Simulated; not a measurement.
# Ti, LDA: a self-consistent calculation at fixed positions

Program: an electronic-structure code (development build), plane waves with its own PAW datasets. The cell is a known structure type with other elements put in, at an estimated volume. It was generated, and needn't be a real material.

## Input

Lengths are in Å, energies in eV and positions fractional. Keys for the starting density, mixing and convergence are left out.

```yaml
crystal:
  lattice:
    - [-1.541479, 1.541479, 1.541479]
    - [1.541479, -1.541479, 1.541479]
    - [1.541479, 1.541479, -1.541479]
  atoms:
    - { symbol: Ti, position: [0.0, 0.0, 0.0] }
kpoints:
  mp_grid: { grid: [8, 8, 8], shift: [0.0, 0.0, 0.0] }
magnetization:
  spin_polarized: false
scf:
  occupations: { method: methfessel_paxton, width: 0.0162 }
  lower_state_search: "off"
hamiltonian:
  pseudopotentials: { kind: paw }
  xc: lda
basis:
  ecutwfc: 420
```

## Result

- Free energy: -2450.1716 eV per cell, -2450.1716 eV per atom (its zero depends on the PAW datasets)
- Energy extrapolated to zero smearing: -2450.1716 eV per cell
- Valence electrons: 12
- k-points at the start of the run: 29
- Spin: not polarised

Electrons near each atom are the smooth valence density's integral over a sphere (radii in Å: Ti 1.40). The spheres may overlap, only waves up to 11 Å⁻¹ are summed, and the values aren't ionic charges.

| Atom | Electrons |
|---|---|
| Ti 1 | 11.32 |

Long-wave Fourier components of the smooth valence density, as its integral over the cell times exp(-iG·r), in electrons:

| h k l | d, Å | Re | Im |
|---|---|---|---|
| 1 0 0 | 2.180 | 5.35 | 0.00 |
| 0 0 1 | 2.180 | 5.35 | 0.00 |
| 0 1 0 | 2.180 | 5.35 | 0.00 |
| 0 1 -1 | 2.180 | 5.35 | 0.00 |
| 1 0 -1 | 2.180 | 5.35 | 0.00 |
| 1 -1 0 | 2.180 | 5.35 | 0.00 |
| 1 1 -1 | 1.542 | 3.21 | 0.00 |
| 1 -1 1 | 1.542 | 3.21 | 0.00 |
| 1 -1 -1 | 1.542 | 3.21 | 0.00 |
| 0 1 1 | 1.259 | 1.90 | 0.00 |
| 0 1 -2 | 1.259 | 1.90 | 0.00 |
| 0 2 -1 | 1.259 | 1.90 | 0.00 |
| 1 0 1 | 1.259 | 1.90 | 0.00 |
| 1 0 -2 | 1.259 | 1.90 | 0.00 |

This state isn't known to be the ground state.
